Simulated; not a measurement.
# Ba2Sb2Au2, PBE: a self-consistent calculation at fixed positions

Program: an electronic-structure code (development build), plane waves with its own PAW datasets. The cell is a crystal's, with a point defect. It was generated, and needn't be a real material.

## Input

Lengths are in Å, energies in eV and positions fractional. Keys for the starting density, mixing and convergence are left out.

```yaml
crystal:
  lattice:
    - [2.347453, 4.094822, -0.068878]
    - [-2.346411, 4.09422, -0.062344]
    - [-0.012814, -0.148574, 9.280142]
  atoms:
    - { symbol: Ba, position: [0.986254, 0.9626, 0.006133] }
    - { symbol: Sb, position: [0.971548, 0.033282, 0.557212] }
    - { symbol: Au, position: [0.295832, 0.360838, 0.256509] }
    - { symbol: Au, position: [0.706017, 0.694173, 0.806943] }
    - { symbol: Ba, position: [0.338188, 0.317666, 0.72585] }
    - { symbol: Sb, position: [0.644273, 0.603066, 0.279269] }
kpoints:
  mp_grid: { grid: [5, 5, 2], shift: [0.5, 0.5, 0.0] }
magnetization:
  spin_polarized: false
scf:
  occupations: { method: cold, width: 0.0197 }
  lower_state_search: "off"
hamiltonian:
  pseudopotentials: { kind: paw }
  xc: pbe
basis:
  ecutwfc: 420
```

## Result

- Free energy: -51166.5408 eV per cell, -8527.7568 eV per atom (its zero depends on the PAW datasets)
- Energy extrapolated to zero smearing: -51166.5409 eV per cell
- Valence electrons: 88
- k-points at the start of the run: 26
- Spin: not polarised

Electrons near each atom are the smooth valence density's integral over a sphere (radii in Å: Ba 1.40, Sb 1.40, Au 1.40). The spheres may overlap, only waves up to 11 Å⁻¹ are summed, and the values aren't ionic charges.

| Atom | Electrons |
|---|---|
| Ba 1 | 7.42 |
| Sb 2 | 13.08 |
| Au 3 | 17.94 |
| Au 4 | 18.06 |
| Ba 5 | 7.68 |
| Sb 6 | 13.15 |

Long-wave Fourier components of the smooth valence density, as the integral over the cell of the density times exp(-iG·r), in electrons:

| h k l | d, Å | Re | Im |
|---|---|---|---|
| 0 0 1 | 9.277 | -2.84 | -1.65 |
| 0 0 2 | 4.638 | -28.8 | 5.39 |
| 1 1 0 | 4.093 | -6.56 | -1.62 |
| 1 0 0 | 4.072 | -1.53 | 6.64 |
| 0 1 0 | 4.072 | -9.24 | 3.30 |
| 1 1 -1 | 3.790 | -13.6 | 1.97 |
| 1 0 -1 | 3.754 | 9.81 | -4.61 |
| 0 1 -1 | 3.747 | 6.97 | -6.35 |
| 0 1 1 | 3.710 | -15.8 | 21.6 |
| 1 0 1 | 3.704 | -18.7 | 10.6 |
| 1 1 1 | 3.701 | -3.35 | -2.40 |
| 1 1 -2 | 3.119 | 18.2 | 14.4 |
| 0 0 3 | 3.092 | -3.65 | 18.2 |
| 1 0 -2 | 3.088 | 32.2 | 10.7 |

This state isn't known to be the ground state.
